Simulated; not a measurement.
# BMo11, r2SCAN: a self-consistent calculation at fixed positions

Program: an electronic-structure code (development build), plane waves with its own PAW datasets. The system is an isolated atom, molecule or cluster in a periodic box.

## Input

Lengths are in Å, energies in eV and positions fractional. Keys for the starting density, mixing and convergence are left out.

```yaml
crystal:
  lattice:
    - [16.68339, 0.0, 0.0]
    - [0.0, 15.19308, 0.0]
    - [0.0, 0.0, 17.086012]
  atoms:
    - { symbol: B, position: [0.550968312, 0.485263176, 0.541001328] }
    - { symbol: Mo, position: [0.446550215, 0.596303121, 0.560498875] }
    - { symbol: Mo, position: [0.592050811, 0.603462224, 0.457251274] }
    - { symbol: Mo, position: [0.425260488, 0.418277889, 0.592254508] }
    - { symbol: Mo, position: [0.554811768, 0.485907678, 0.678719148] }
    - { symbol: Mo, position: [0.467442901, 0.436561473, 0.442407906] }
    - { symbol: Mo, position: [0.693272584, 0.502919445, 0.573717692] }
    - { symbol: Mo, position: [0.573213286, 0.336814721, 0.558310242] }
    - { symbol: Mo, position: [0.306727416, 0.355498935, 0.5073102] }
    - { symbol: Mo, position: [0.635387173, 0.432124274, 0.435832104] }
    - { symbol: Mo, position: [0.577614998, 0.3698835, 0.299499559] }
    - { symbol: Mo, position: [0.51214739, 0.663185279, 0.700500441] }
kpoints:
  mp_grid: { grid: [1, 1, 1], shift: [0.0, 0.0, 0.0] }
magnetization:
  spin_polarized: false
scf:
  occupations: { method: fermi_dirac }
  lower_state_search: "off"
hamiltonian:
  pseudopotentials: { kind: paw }
  xc: r2scan
basis:
  ecutwfc: 500
```

## Result

- Free energy: -54751.6379 eV per cell, -4562.6365 eV per atom (its zero depends on the PAW datasets)
- Energy extrapolated to zero smearing: -54751.1821 eV per cell
- Valence electrons: 157
- k-points at the start of the run: 1
- Spin: not polarised

Electrons near each atom are the smooth valence density's integral over a sphere (radii in Å: B 1.15, Mo 1.40). The spheres may overlap, only waves up to 11 Å⁻¹ are summed, and the values aren't ionic charges.

| Atom | Electrons |
|---|---|
| B 1 | 2.89 |
| Mo 2 | 12.28 |
| Mo 3 | 12.29 |
| Mo 4 | 12.49 |
| Mo 5 | 12.32 |
| Mo 6 | 12.30 |
| Mo 7 | 12.29 |
| Mo 8 | 12.38 |
| Mo 9 | 12.24 |
| Mo 10 | 12.47 |
| Mo 11 | 12.22 |
| Mo 12 | 12.23 |

Long-wave Fourier components of the smooth valence density, as its integral over the cell times exp(-iG·r), in electrons:

| h k l | d, Å | Re | Im |
|---|---|---|---|
| 0 0 1 | 17.086 | -119 | 23.4 |
| 1 0 0 | 16.683 | -122 | 23.2 |
| 0 1 0 | 15.193 | -121 | -23.6 |
| 1 0 1 | 11.937 | 92.5 | -34.2 |
| 1 0 -1 | 11.937 | 85.5 | 6.37 |
| 0 1 1 | 11.354 | 77.3 | 3.94 |
| 0 1 -1 | 11.354 | 109 | 39.8 |
| 1 1 0 | 11.233 | 91.1 | -8.46 |
| 1 -1 0 | 11.233 | 96.3 | -34.7 |
| 1 1 1 | 9.386 | -51.0 | 12.1 |
| 1 1 -1 | 9.386 | -77.6 | -8.87 |
| 1 -1 1 | 9.386 | -91.1 | 46.0 |
| 1 -1 -1 | 9.386 | -58.7 | 7.77 |
| 0 0 2 | 8.543 | 47.6 | -27.7 |

This state isn't known to be the ground state.
